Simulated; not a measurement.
# K2As2V2, PBEsol +U with spin-orbit coupling: a self-consistent calculation at fixed positions

Program: an electronic-structure code (development build), plane waves with its own PAW datasets. The cell is a known structure type with other elements put in, at an estimated volume. It was generated, and needn't be a real material.

## Input

Lengths are in Å, energies in eV and positions fractional. Keys for the starting density, mixing and convergence are left out.

```yaml
crystal:
  lattice:
    - [4.445028, 0.0, 0.0]
    - [0.0, 4.445028, 0.0]
    - [0.0, 0.0, 7.798244]
  atoms:
    - { symbol: K, position: [0.0, 0.5, 0.656] }
    - { symbol: K, position: [0.5, 0.0, 0.344] }
    - { symbol: As, position: [0.0, 0.5, 0.196] }
    - { symbol: As, position: [0.5, 0.0, 0.804] }
    - { symbol: V, position: [0.0, 0.0, 0.0], spin: 2, spin_axis: [1.0, 0.0, 0.0] }
    - { symbol: V, position: [0.5, 0.5, 0.0], spin: 2, spin_axis: [1.0, 0.0, 0.0] }
kpoints:
  mp_grid: { grid: [4, 4, 3], shift: [0.5, 0.5, 0.5] }
magnetization:
  noncollinear: true
  spin_orbit: true
scf:
  occupations: { method: methfessel_paxton, width: 0.0817 }
hamiltonian:
  pseudopotentials: { kind: paw_fr }
  xc: pbesol
  hubbard:
    projectors: all-electron-ortho-atomic
    sites: [{ species: V, l: d, u: 7.51, j: 0.59 }]
basis:
  ecutwfc: 420
```

## Result

- Free energy: -18423.8787 eV per cell, -3070.6465 eV per atom (its zero depends on the PAW datasets)
- Energy extrapolated to zero smearing: -18423.8787 eV per cell
- Valence electrons: 74
- k-points at the start of the run: 48 (the crystal's symmetry wasn't imposed)
- Spin: spinor wavefunctions
- Total spin moment of the cell: about (0.2, 0.0, 0.0) μB

Electrons near each atom are the smooth valence density's integral over a sphere (radii in Å: K 1.40, As 1.40, V 1.40). The spheres may overlap, only waves up to 11 Å⁻¹ are summed, and the values aren't ionic charges. The spin moments are the program's own, under a smooth weight round each atom that overlaps its neighbours', so an atom can show some of a neighbour's spin and they needn't add up to the total.

| Atom | Electrons | Spin moment (x, y, z), μB |
|---|---|---|
| K 1 | 7.88 | 0.00, 0.00, 0.00 |
| K 2 | 7.88 | 0.00, 0.00, 0.00 |
| As 3 | 14.22 | 0.00, 0.00, 0.01 |
| As 4 | 14.22 | 0.00, 0.00, -0.01 |
| V 5 | 11.79 | 0.09, -0.04, 2.33 |
| V 6 | 11.79 | 0.09, 0.04, -2.33 |

Eigenvalues of the Hubbard occupation matrices (spin and orbital together):

- V 5 3d: 0.03 0.04 0.05 0.08 0.08 0.08 0.09 0.98 0.98 0.99
- V 6 3d: 0.03 0.04 0.05 0.08 0.08 0.08 0.09 0.98 0.98 0.99

Long-wave Fourier components of the smooth valence density, as its integral over the cell times exp(-iG·r), in electrons:

| h k l | d, Å | Re | Im |
|---|---|---|---|
| 0 0 1 | 7.798 | 24.4 | 0.00 |
| 0 0 2 | 3.899 | -3.86 | 0.00 |
| 0 1 1 | 3.862 | 0.00 | 12.0 |
| 0 1 -1 | 3.862 | 0.00 | -12.0 |
| 1 0 1 | 3.862 | -0.03 | -12.1 |
| 1 0 -1 | 3.862 | 0.03 | 12.1 |
| 1 1 0 | 3.143 | -14.3 | -0.09 |
| 1 -1 0 | 3.143 | -14.3 | -0.09 |
| 0 1 2 | 2.931 | 0.00 | 21.6 |
| 0 1 -2 | 2.931 | 0.00 | -21.6 |
| 1 0 2 | 2.931 | -0.05 | -21.7 |
| 1 0 -2 | 2.931 | 0.05 | 21.7 |
| 1 1 1 | 2.915 | 15.2 | -0.07 |
| 1 1 -1 | 2.915 | 15.2 | -0.07 |

This state isn't known to be the ground state.
